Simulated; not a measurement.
# Sb2Na2Ti2As, r2SCAN with spin-orbit coupling: a self-consistent calculation at fixed positions

Program: an electronic-structure code (development build), plane waves with its own PAW datasets. The cell is a known structure type with other elements put in, at an estimated volume. It was generated, and needn't be a real material.

## Input

Lengths are in Å, energies in eV and positions fractional. Keys for the starting density, mixing and convergence are left out.

```yaml
crystal:
  lattice:
    - [0.0, 4.32256, 0.0]
    - [4.32256, 0.0, 0.0]
    - [2.16128, 2.16128, -8.617809]
  atoms:
    - { symbol: Sb, position: [0.12149, 0.12149, 0.75702] }
    - { symbol: Sb, position: [0.87851, 0.87851, 0.24298] }
    - { symbol: Na, position: [0.3188, 0.3188, 0.3624] }
    - { symbol: Na, position: [0.6812, 0.6812, 0.6376] }
    - { symbol: Ti, position: [0.5, 0.0, 0.0], spin: 1, spin_axis: [0.0, 1.0, 0.0] }
    - { symbol: Ti, position: [0.0, 0.5, 0.0], spin: 1, spin_axis: [0.0, 1.0, 0.0] }
    - { symbol: As, position: [0.5, 0.5, 0.0] }
kpoints:
  mp_grid: { grid: [4, 4, 2], shift: [0.0, 0.0, 0.0] }
magnetization:
  noncollinear: true
  spin_orbit: true
scf:
  occupations: { method: fermi_dirac }
hamiltonian:
  pseudopotentials: { kind: paw_fr }
  xc: r2scan
basis:
  ecutwfc: 500
```

## Result

- Free energy: -25824.4404 eV per cell, -3689.2058 eV per atom (its zero depends on the PAW datasets)
- Energy extrapolated to zero smearing: -25824.3947 eV per cell
- Valence electrons: 87
- k-points at the start of the run: 20
- Spin: spinor wavefunctions
- Total spin moment of the cell: about (0.0, 0.9, 0.0) μB

Electrons near each atom are the smooth valence density's integral over a sphere (radii in Å: Sb 1.40, Na 1.40, Ti 1.40, As 1.40). The spheres may overlap, only waves up to 11 Å⁻¹ are summed, and the values aren't ionic charges. The spin moments are the program's own, under a smooth weight round each atom that overlaps its neighbours', so an atom can show some of a neighbour's spin and they needn't add up to the total.

| Atom | Electrons | Spin moment (x, y, z), μB |
|---|---|---|
| Sb 1 | 13.18 | 0.00, -0.02, 0.00 |
| Sb 2 | 13.18 | 0.00, -0.02, 0.00 |
| Na 3 | 8.24 | 0.00, 0.00, 0.00 |
| Na 4 | 8.24 | 0.00, 0.00, 0.00 |
| Ti 5 | 11.40 | 0.00, 0.36, 0.00 |
| Ti 6 | 11.40 | 0.00, 0.36, 0.00 |
| As 7 | 15.28 | 0.00, 0.03, 0.00 |

Long-wave Fourier components of the smooth valence density, as its integral over the cell times exp(-iG·r), in electrons:

| h k l | d, Å | Re | Im |
|---|---|---|---|
| 0 0 1 | 8.618 | 26.7 | 0.00 |
| 0 0 2 | 4.309 | 5.44 | 0.00 |
| 0 1 0 | 4.193 | -2.16 | 0.00 |
| 0 1 1 | 4.193 | -2.16 | 0.00 |
| 1 0 0 | 4.193 | -2.16 | 0.00 |
| 1 0 1 | 4.193 | -2.16 | 0.00 |
| 0 1 2 | 3.454 | -10.7 | 0.00 |
| 0 1 -1 | 3.454 | -10.7 | 0.00 |
| 1 0 2 | 3.454 | -10.7 | 0.00 |
| 1 0 -1 | 3.454 | -10.7 | 0.00 |
| 1 1 1 | 3.057 | 27.0 | 0.00 |
| 1 -1 0 | 3.057 | 27.0 | 0.00 |
| 1 1 0 | 2.881 | -11.9 | 0.00 |
| 1 1 2 | 2.881 | -11.9 | 0.00 |

This state isn't known to be the ground state.
